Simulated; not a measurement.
# Gd2Mo2C3, PBE: a self-consistent calculation at fixed positions

Program: an electronic-structure code (development build), plane waves with its own PAW datasets. The cell is strained, with displaced atoms. It was generated, and needn't be a real material.

## Input

Lengths are in Å, energies in eV and positions fractional. Keys for the starting density, mixing and convergence are left out.

```yaml
crystal:
  lattice:
    - [0.01976, 3.454879, 0.045684]
    - [5.965927, -1.69251, 0.014905]
    - [2.240924, -0.058735, -5.436848]
  atoms:
    - { symbol: Gd, position: [0.383475, 0.779397, 0.828551] }
    - { symbol: Gd, position: [0.614964, 0.214855, 0.179852] }
    - { symbol: Mo, position: [0.16927, 0.317381, 0.674052] }
    - { symbol: Mo, position: [0.836736, 0.684438, 0.332679] }
    - { symbol: C, position: [0.259886, 0.501156, 0.284251] }
    - { symbol: C, position: [0.749511, 0.502054, 0.730036] }
    - { symbol: C, position: [0.993469, 0.001968, 0.996087] }
kpoints:
  mp_grid: { grid: [5, 3, 4], shift: [0.5, 0.0, 0.5] }
magnetization:
  spin_polarized: false
scf:
  occupations: { method: fermi_dirac }
  lower_state_search: "off"
hamiltonian:
  pseudopotentials: { kind: paw }
  xc: pbe
basis:
  ecutwfc: 420
```

## Result

- Free energy: -29316.9521 eV per cell, -4188.1360 eV per atom (its zero depends on the PAW datasets)
- Energy extrapolated to zero smearing: -29316.1651 eV per cell
- Valence electrons: 76
- k-points at the start of the run: 30
- Spin: not polarised

Electrons near each atom are the smooth valence density's integral over a sphere (radii in Å: Gd 1.40, Mo 1.40, C 1.06). The spheres may overlap, only waves up to 11 Å⁻¹ are summed, and the values aren't ionic charges.

| Atom | Electrons |
|---|---|
| Gd 1 | 15.90 |
| Gd 2 | 15.89 |
| Mo 3 | 12.88 |
| Mo 4 | 12.85 |
| C 5 | 3.84 |
| C 6 | 3.82 |
| C 7 | 3.73 |

Long-wave Fourier components of the smooth valence density, as its integral over the cell times exp(-iG·r), in electrons:

| h k l | d, Å | Re | Im |
|---|---|---|---|
| 0 1 0 | 5.538 | -6.82 | 0.20 |
| 0 0 1 | 5.449 | 4.84 | 0.02 |
| 0 1 1 | 4.915 | 3.89 | -0.42 |
| 1 0 0 | 3.317 | -5.99 | -0.13 |
| 0 1 -1 | 3.312 | 15.2 | 0.75 |
| 1 -1 0 | 3.278 | -5.41 | 0.25 |
| 1 -1 -1 | 2.995 | 7.83 | 0.04 |
| 0 2 1 | 2.958 | -19.3 | 0.05 |
| 1 0 1 | 2.950 | 10.9 | 0.08 |
| 0 1 2 | 2.917 | -20.0 | 0.68 |
| 0 2 0 | 2.769 | -20.8 | -0.69 |
| 1 0 -1 | 2.730 | -25.5 | -0.50 |
| 0 0 2 | 2.725 | -20.7 | 1.40 |
| 1 -1 1 | 2.654 | -24.0 | 1.02 |

This state isn't known to be the ground state.
